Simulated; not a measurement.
# Li4Mn4O12, PBE +U: a self-consistent calculation at fixed positions

Program: an electronic-structure code (development build), plane waves with its own PAW datasets. The cell is a known structure type with other elements put in, at an estimated volume. It was generated, and needn't be a real material.

## Input

Lengths are in Å, energies in eV and positions fractional. Keys for the starting density, mixing and convergence are left out.

```yaml
crystal:
  lattice:
    - [5.02988975, 0.0, 0.0]
    - [-5.02988874, 8.71203389, 0.0]
    - [-2.51494437, 1.45200565, 4.73836803]
  atoms:
    - { symbol: Li, position: [0.1449, 0.42755, 0.4347], spin: 0.0 }
    - { symbol: Li, position: [0.1449, 0.92755, 0.4347], spin: 0.0 }
    - { symbol: Li, position: [0.8551, 0.07245, 0.5653], spin: 0.0 }
    - { symbol: Li, position: [0.8551, 0.57245, 0.5653], spin: 0.0 }
    - { symbol: Mn, position: [0.3407, 0.32965, 0.0221], spin: 4.5 }
    - { symbol: Mn, position: [0.3407, 0.82965, 0.0221], spin: 4.5 }
    - { symbol: Mn, position: [0.6593, 0.17035, 0.9779], spin: -4.5 }
    - { symbol: Mn, position: [0.6593, 0.67035, 0.9779], spin: -4.5 }
    - { symbol: O, position: [0.449, 0.4664, 0.2331], spin: 0.0 }
    - { symbol: O, position: [0.449, 0.9664, 0.2331], spin: 0.0 }
    - { symbol: O, position: [0.0672, 0.14155, 0.2331], spin: 0.0 }
    - { symbol: O, position: [0.0672, 0.64155, 0.2331], spin: 0.0 }
    - { symbol: O, position: [0.7169, 0.2755, 0.2331], spin: 0.0 }
    - { symbol: O, position: [0.7169, 0.7755, 0.2331], spin: 0.0 }
    - { symbol: O, position: [0.551, 0.0336, 0.7669], spin: 0.0 }
    - { symbol: O, position: [0.551, 0.5336, 0.7669], spin: 0.0 }
    - { symbol: O, position: [0.9328, 0.35845, 0.7669], spin: 0.0 }
    - { symbol: O, position: [0.9328, 0.85845, 0.7669], spin: 0.0 }
    - { symbol: O, position: [0.2831, 0.2245, 0.7669], spin: 0.0 }
    - { symbol: O, position: [0.2831, 0.7245, 0.7669], spin: 0.0 }
kpoints:
  mp_grid: { grid: [4, 2, 4], shift: [0.0, 0.5, 0.0] }
magnetization:
  spin_polarized: true
scf:
  occupations: { method: fermi_dirac }
hamiltonian:
  pseudopotentials: { kind: paw }
  xc: pbe
  hubbard:
    projectors: all-electron-ortho-atomic
    sites: [{ species: Mn, l: d, u_eff: 3.44 }]
total_charge: -1
basis:
  ecutwfc: 420
```

## Result

- Free energy: -23209.2385 eV per cell, -1160.4619 eV per atom (its zero depends on the PAW datasets)
- Energy extrapolated to zero smearing: -23209.0571 eV per cell
- Valence electrons: 145
- k-points at the start of the run: 16
- Spin: collinear
- Total spin moment of the cell: about -9.0 μB

Electrons near each atom are the smooth valence density's integral over a sphere (radii in Å: Li 1.40, Mn 1.40, O 0.95). The spheres may overlap, only waves up to 11 Å⁻¹ are summed, and the values aren't ionic charges. The spin moments are the program's own, from other spheres that don't overlap.

| Atom | Electrons | Spin moment, μB |
|---|---|---|
| Li 1 | 3.18 | 0.00 |
| Li 2 | 3.18 | 0.00 |
| Li 3 | 3.18 | 0.00 |
| Li 4 | 3.18 | 0.00 |
| Mn 5 | 15.41 | -2.73 |
| Mn 6 | 15.41 | -2.73 |
| Mn 7 | 15.41 | -2.73 |
| Mn 8 | 15.41 | -2.73 |
| O 9 | 5.61 | 0.27 |
| O 10 | 5.61 | 0.27 |
| O 11 | 5.61 | 0.27 |
| O 12 | 5.61 | 0.27 |
| O 13 | 5.61 | 0.27 |
| O 14 | 5.61 | 0.27 |
| O 15 | 5.61 | 0.27 |
| O 16 | 5.61 | 0.27 |
| O 17 | 5.61 | 0.27 |
| O 18 | 5.61 | 0.27 |
| O 19 | 5.61 | 0.27 |
| O 20 | 5.61 | 0.27 |

Long-wave Fourier components of the smooth valence density, as its integral over the cell times exp(-iG·r), in electrons:

| h k l | d, Å | Re | Im |
|---|---|---|---|
| 0 0 1 | 4.738 | 47.6 | 0.00 |
| 0 2 0 | 4.165 | -25.3 | 0.00 |
| 1 0 0 | 4.165 | -25.3 | 0.00 |
| 1 -2 -1 | 4.165 | -25.3 | 0.00 |
| 0 2 1 | 3.714 | -26.4 | 0.00 |
| 1 0 -1 | 3.714 | -26.4 | 0.00 |
| 1 -2 0 | 3.714 | -26.4 | 0.00 |
| 0 2 -1 | 2.754 | -27.5 | 0.00 |
| 1 0 1 | 2.754 | -27.5 | 0.00 |
| 1 -2 -2 | 2.754 | -27.5 | 0.00 |
| 1 2 0 | 2.515 | 20.6 | 0.00 |
| 1 -4 -1 | 2.515 | 20.6 | 0.00 |
| 2 -2 -1 | 2.515 | 20.6 | 0.00 |
| 0 2 2 | 2.381 | -8.40 | 0.00 |

This state isn't known to be the ground state.
